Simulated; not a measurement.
# Ba3Bi3Na3, a composed functional: a self-consistent calculation at fixed positions

Program: an electronic-structure code (development build), plane waves with its own PAW datasets. The cell matches entry 1535327 of the Crystallography Open Database, at 0.972 times its volume per atom.

## Input

Lengths are in Å, energies in eV and positions fractional. Keys for the starting density, mixing and convergence are left out.

```yaml
crystal:
  lattice:
    - [4.255666, 7.371025, 0.0]
    - [-4.255666, 7.371025, 0.0]
    - [0.0, 0.0, 5.043789]
  atoms:
    - { symbol: Ba, position: [0.4195, 0.5805, 0.0] }
    - { symbol: Ba, position: [0.5805, 0.0, 0.0] }
    - { symbol: Ba, position: [0.0, 0.4195, 0.0] }
    - { symbol: Bi, position: [0.0, 0.0, 0.0] }
    - { symbol: Na, position: [0.241, 0.0, 0.5] }
    - { symbol: Na, position: [0.0, 0.759, 0.5] }
    - { symbol: Na, position: [0.759, 0.241, 0.5] }
    - { symbol: Bi, position: [0.6667, 0.6666, 0.5] }
    - { symbol: Bi, position: [0.3333, 0.3334, 0.5] }
kpoints:
  mp_grid: { grid: [3, 3, 4], shift: [0.0, 0.0, 0.0] }
magnetization:
  spin_polarized: false
scf:
  occupations: { method: fermi_dirac }
  lower_state_search: "off"
hamiltonian:
  pseudopotentials: { kind: paw }
  xc: { exchange: { rpbe: 0.27, rpw86: 0.73 }, correlation: lyp }
basis:
  ecutwfc: 420
```

## Result

- Free energy: -59797.1473 eV per cell, -6644.1275 eV per atom (its zero depends on the PAW datasets)
- Energy extrapolated to zero smearing: -59797.1451 eV per cell
- Valence electrons: 102
- k-points at the start of the run: 12
- Spin: not polarised

Electrons near each atom are the smooth valence density's integral over a sphere (radii in Å: Ba 1.40, Bi 1.40, Na 1.40). The spheres may overlap, only waves up to 11 Å⁻¹ are summed, and the values aren't ionic charges.

| Atom | Electrons |
|---|---|
| Ba 1 | 7.36 |
| Ba 2 | 7.36 |
| Ba 3 | 7.36 |
| Bi 4 | 13.01 |
| Na 5 | 8.30 |
| Na 6 | 8.30 |
| Na 7 | 8.30 |
| Bi 8 | 13.04 |
| Bi 9 | 13.04 |

Long-wave Fourier components of the smooth valence density, as its integral over the cell times exp(-iG·r), in electrons:

| h k l | d, Å | Re | Im |
|---|---|---|---|
| 0 1 0 | 7.371 | 3.25 | 0.00 |
| 1 1 0 | 7.371 | 3.26 | 0.00 |
| 1 0 0 | 7.371 | 3.26 | 0.00 |
| 0 0 1 | 5.044 | -16.1 | 0.00 |
| 1 2 0 | 4.256 | 19.2 | -4.05 |
| 1 -1 0 | 4.256 | 19.2 | -4.05 |
| 2 1 0 | 4.256 | 19.2 | 4.05 |
| 0 1 1 | 4.163 | 9.00 | 0.00 |
| 0 1 -1 | 4.163 | 9.00 | 0.00 |
| 1 0 1 | 4.163 | 8.99 | 0.00 |
| 1 0 -1 | 4.163 | 8.99 | 0.00 |
| 1 1 1 | 4.163 | 8.99 | 0.00 |
| 1 1 -1 | 4.163 | 8.99 | 0.00 |
| 0 2 0 | 3.686 | 2.59 | 0.00 |

This state isn't known to be the ground state.
